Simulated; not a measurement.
# BaMg2Ge2, PBE: a self-consistent calculation at fixed positions

Program: an electronic-structure code (development build), plane waves with its own PAW datasets. The cell is a known structure type with other elements put in, then strained and with its atoms displaced. It was generated, and needn't be a real material.

## Input

Lengths are in Å, energies in eV and positions fractional. Keys for the starting density, mixing and convergence are left out.

```yaml
crystal:
  lattice:
    - [0.026246, 4.521622, -0.023984]
    - [4.684508, 0.026246, 0.013837]
    - [2.338877, 2.302534, -5.610878]
  atoms:
    - { symbol: Ba, position: [0.995341, 0.989942, 0.010094] }
    - { symbol: Mg, position: [0.745499, 0.270601, 0.493682] }
    - { symbol: Mg, position: [0.246886, 0.746753, 0.497969] }
    - { symbol: Ge, position: [0.379198, 0.385559, 0.230751] }
    - { symbol: Ge, position: [0.604624, 0.6061, 0.787257] }
kpoints:
  mp_grid: { grid: [4, 4, 3], shift: [0.0, 0.5, 0.5] }
magnetization:
  spin_polarized: false
scf:
  occupations: { method: fermi_dirac }
  lower_state_search: "off"
hamiltonian:
  pseudopotentials: { kind: paw }
  xc: pbe
basis:
  ecutwfc: 420
```

## Result

- Free energy: -18389.3723 eV per cell, -3677.8745 eV per atom (its zero depends on the PAW datasets)
- Energy extrapolated to zero smearing: -18389.3448 eV per cell
- Valence electrons: 58
- k-points at the start of the run: 24
- Spin: not polarised

Electrons near each atom are the smooth valence density's integral over a sphere (radii in Å: Ba 1.40, Mg 1.40, Ge 1.40). The spheres may overlap, only waves up to 11 Å⁻¹ are summed, and the values aren't ionic charges.

| Atom | Electrons |
|---|---|
| Ba 1 | 7.40 |
| Mg 2 | 9.01 |
| Mg 3 | 8.99 |
| Ge 4 | 13.04 |
| Ge 5 | 12.98 |

Long-wave Fourier components of the smooth valence density, as the integral over the cell of the density times exp(-iG·r), in electrons:

| h k l | d, Å | Re | Im |
|---|---|---|---|
| 0 0 1 | 5.606 | -6.15 | -1.14 |
| 0 1 0 | 4.331 | -13.3 | -0.04 |
| 0 1 1 | 4.313 | -11.0 | 0.51 |
| 1 0 1 | 4.208 | -11.9 | -0.07 |
| 1 0 0 | 4.178 | -11.9 | -0.72 |
| 1 1 1 | 3.272 | 9.54 | 0.59 |
| 1 -1 0 | 3.235 | 9.44 | -0.78 |
| 0 1 -1 | 2.930 | 14.0 | 1.09 |
| 0 1 2 | 2.913 | 12.2 | -1.03 |
| 1 0 2 | 2.895 | 12.1 | -0.92 |
| 1 0 -1 | 2.866 | 12.6 | 1.32 |
| 1 1 2 | 2.830 | 20.2 | 0.06 |
| 1 1 0 | 2.822 | 19.9 | 0.11 |
| 1 -1 1 | 2.816 | 20.2 | 1.02 |

This state isn't known to be the ground state.
